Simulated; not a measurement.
# Ta2O6Ag2, LC-ωPBE: a self-consistent calculation at fixed positions

Program: an electronic-structure code (development build), plane waves with its own PAW datasets. The cell matches entry 8103400 of the Crystallography Open Database, at 1.045 times its volume per atom.

## Input

Lengths are in Å, energies in eV and positions fractional. Keys for the starting density, mixing and convergence are left out.

```yaml
crystal:
  lattice:
    - [5.609038, 0.0, 0.0]
    - [-2.804519, 4.857574, 0.0]
    - [0.0, -3.23838, 4.638909]
  atoms:
    - { symbol: Ta, position: [0.0, 0.0, 0.0] }
    - { symbol: Ta, position: [0.5, 0.0, 0.5] }
    - { symbol: O, position: [0.8108, 0.5117, 0.753] }
    - { symbol: O, position: [0.2413, 0.0521, 0.753] }
    - { symbol: O, position: [0.7009, 0.9422, 0.753] }
    - { symbol: O, position: [0.7413, 0.9422, 0.253] }
    - { symbol: O, position: [0.2009, 0.5117, 0.253] }
    - { symbol: O, position: [0.3108, 0.0521, 0.253] }
    - { symbol: Ag, position: [0.2492, 0.4984, 0.7476] }
    - { symbol: Ag, position: [0.7492, 0.4984, 0.2476] }
kpoints:
  mp_grid: { grid: [2, 3, 2], shift: [0, 0, 0] }
magnetization:
  spin_polarized: false
scf:
  occupations: { method: gaussian, width: 0.011 }
hamiltonian:
  pseudopotentials: { kind: paw }
  xc: lc_wpbe
basis:
  ecutwfc: 420
```

## Result

The hybrid ran on the mesh above. Its free energy and density were then corrected to a 4×5×4 mesh, by adding the change that a PBE run showed between the two meshes.

- Free energy: -38439.4291 eV per cell, -3843.9429 eV per atom (its zero depends on the PAW datasets)
- Valence electrons: 100
- k-points at the start of the run: 8
- Spin: not polarised

Electrons near each atom are the smooth valence density's integral over a sphere (radii in Å: Ta 1.40, O 0.95, Ag 1.40). The spheres may overlap, only waves up to 11 Å⁻¹ are summed, and the values aren't ionic charges.

| Atom | Electrons |
|---|---|
| Ta 1 | 11.49 |
| Ta 2 | 11.49 |
| O 3 | 5.79 |
| O 4 | 5.79 |
| O 5 | 5.79 |
| O 6 | 5.79 |
| O 7 | 5.79 |
| O 8 | 5.79 |
| Ag 9 | 17.82 |
| Ag 10 | 17.82 |

Long-wave Fourier components of the smooth valence density, as its integral over the cell times exp(-iG·r), in electrons:

| h k l | d, Å | Re | Im |
|---|---|---|---|
| 1 0 -1 | 3.983 | -4.29 | -0.85 |
| 0 1 0 | 3.983 | -4.30 | 0.85 |
| 1 -1 1 | 3.983 | -4.29 | 0.85 |
| 0 1 -2 | 2.829 | 28.3 | -1.78 |
| 1 0 1 | 2.829 | 28.3 | 1.78 |
| 1 -1 -1 | 2.829 | 28.3 | -1.78 |
| 1 1 -1 | 2.804 | 26.2 | 0.00 |
| 1 -2 1 | 2.804 | 26.2 | 0.00 |
| 2 -1 0 | 2.804 | 26.2 | 0.00 |
| 1 1 0 | 2.400 | -9.88 | 0.20 |
| 1 1 -2 | 2.400 | 9.89 | 0.20 |
| 2 -1 1 | 2.400 | 9.89 | -0.20 |
| 2 -1 -1 | 2.400 | -9.89 | -0.20 |
| 1 -2 0 | 2.400 | 9.88 | 0.20 |

This state isn't known to be the ground state.
